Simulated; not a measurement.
# Cr2F6TiSe2, r2SCAN: a self-consistent calculation at fixed positions

Program: an electronic-structure code (development build), plane waves with its own PAW datasets. The cell is a stack of two films. It was generated, and needn't be a real material.

## Input

Lengths are in Å, energies in eV and positions fractional. Keys for the starting density, mixing and convergence are left out.

```yaml
crystal:
  lattice:
    - [4.159406, 0.044546, -0.188581]
    - [-2.121319, -3.853855, 0.042811]
    - [-0.479981, 0.140243, 10.881741]
  atoms:
    - { symbol: Cr, position: [0.88193, 0.21267, 0.166898], spin: 3.0 }
    - { symbol: Cr, position: [0.578972, 0.633539, 0.402081], spin: 3.0 }
    - { symbol: F, position: [0.038991, 0.837182, 0.467434], spin: 0.0 }
    - { symbol: F, position: [0.130415, 0.006832, 0.127542], spin: 0.0 }
    - { symbol: F, position: [0.541255, 0.907551, 0.278348], spin: 0.0 }
    - { symbol: F, position: [0.126653, 0.404797, 0.391554], spin: 0.0 }
    - { symbol: F, position: [0.7047, 0.488402, 0.216035], spin: 0.0 }
    - { symbol: F, position: [0.208669, 0.544113, 0.041442], spin: 0.0 }
    - { symbol: Ti, position: [0.866694, 0.159012, 0.757146], spin: 1.0 }
    - { symbol: Se, position: [0.514719, 0.470527, 0.860413], spin: 0.0 }
    - { symbol: Se, position: [0.177267, 0.837878, 0.665275], spin: 0.0 }
kpoints:
  mp_grid: { grid: [5, 5, 2], shift: [0.0, 0.5, 0.0] }
magnetization:
  spin_polarized: true
scf:
  occupations: { method: fermi_dirac, width: 0.08 }
hamiltonian:
  pseudopotentials: { kind: paw }
  xc: r2scan
basis:
  ecutwfc: 500
```

## Result

- Free energy: -25085.7677 eV per cell, -2280.5243 eV per atom (its zero depends on the PAW datasets)
- Energy extrapolated to zero smearing: -25085.7180 eV per cell
- Valence electrons: 114
- k-points at the start of the run: 26
- Spin: collinear
- Total spin moment of the cell: about 6.3 μB

Electrons near each atom are the smooth valence density's integral over a sphere (radii in Å: Cr 1.40, F 0.96, Ti 1.40, Se 1.40). The spheres may overlap, only waves up to 11 Å⁻¹ are summed, and the values aren't ionic charges. The spin moments are the program's own, from other spheres that don't overlap.

| Atom | Electrons | Spin moment, μB |
|---|---|---|
| Cr 1 | 13.99 | 2.29 |
| Cr 2 | 14.80 | 2.27 |
| F 3 | 6.82 | 0.01 |
| F 4 | 6.75 | -0.03 |
| F 5 | 6.81 | 0.03 |
| F 6 | 6.87 | 0.04 |
| F 7 | 6.77 | 0.00 |
| F 8 | 6.68 | -0.02 |
| Ti 9 | 10.61 | 0.02 |
| Se 10 | 14.93 | -0.04 |
| Se 11 | 15.05 | -0.03 |

Long-wave Fourier components of the smooth valence density, as its integral over the cell times exp(-iG·r), in electrons:

| h k l | d, Å | Re | Im |
|---|---|---|---|
| 0 0 1 | 10.846 | -1.98 | -8.79 |
| 0 0 2 | 5.423 | -20.5 | 2.07 |
| 0 1 0 | 3.830 | -8.37 | 4.99 |
| 1 -1 0 | 3.682 | 7.05 | 6.44 |
| 0 1 -1 | 3.643 | -4.23 | -23.0 |
| 0 0 3 | 3.615 | -9.64 | -18.9 |
| 1 0 0 | 3.611 | 5.45 | -0.70 |
| 0 1 1 | 3.580 | -9.18 | -16.4 |
| 1 -1 -1 | 3.559 | -12.4 | 5.24 |
| 1 0 -1 | 3.524 | -13.6 | 3.27 |
| 1 -1 1 | 3.419 | 12.7 | 6.48 |
| 1 0 1 | 3.336 | 7.51 | 2.31 |
| 0 1 -2 | 3.170 | -7.30 | 37.5 |
| 1 -1 -2 | 3.145 | 19.6 | -26.6 |

This state isn't known to be the ground state.
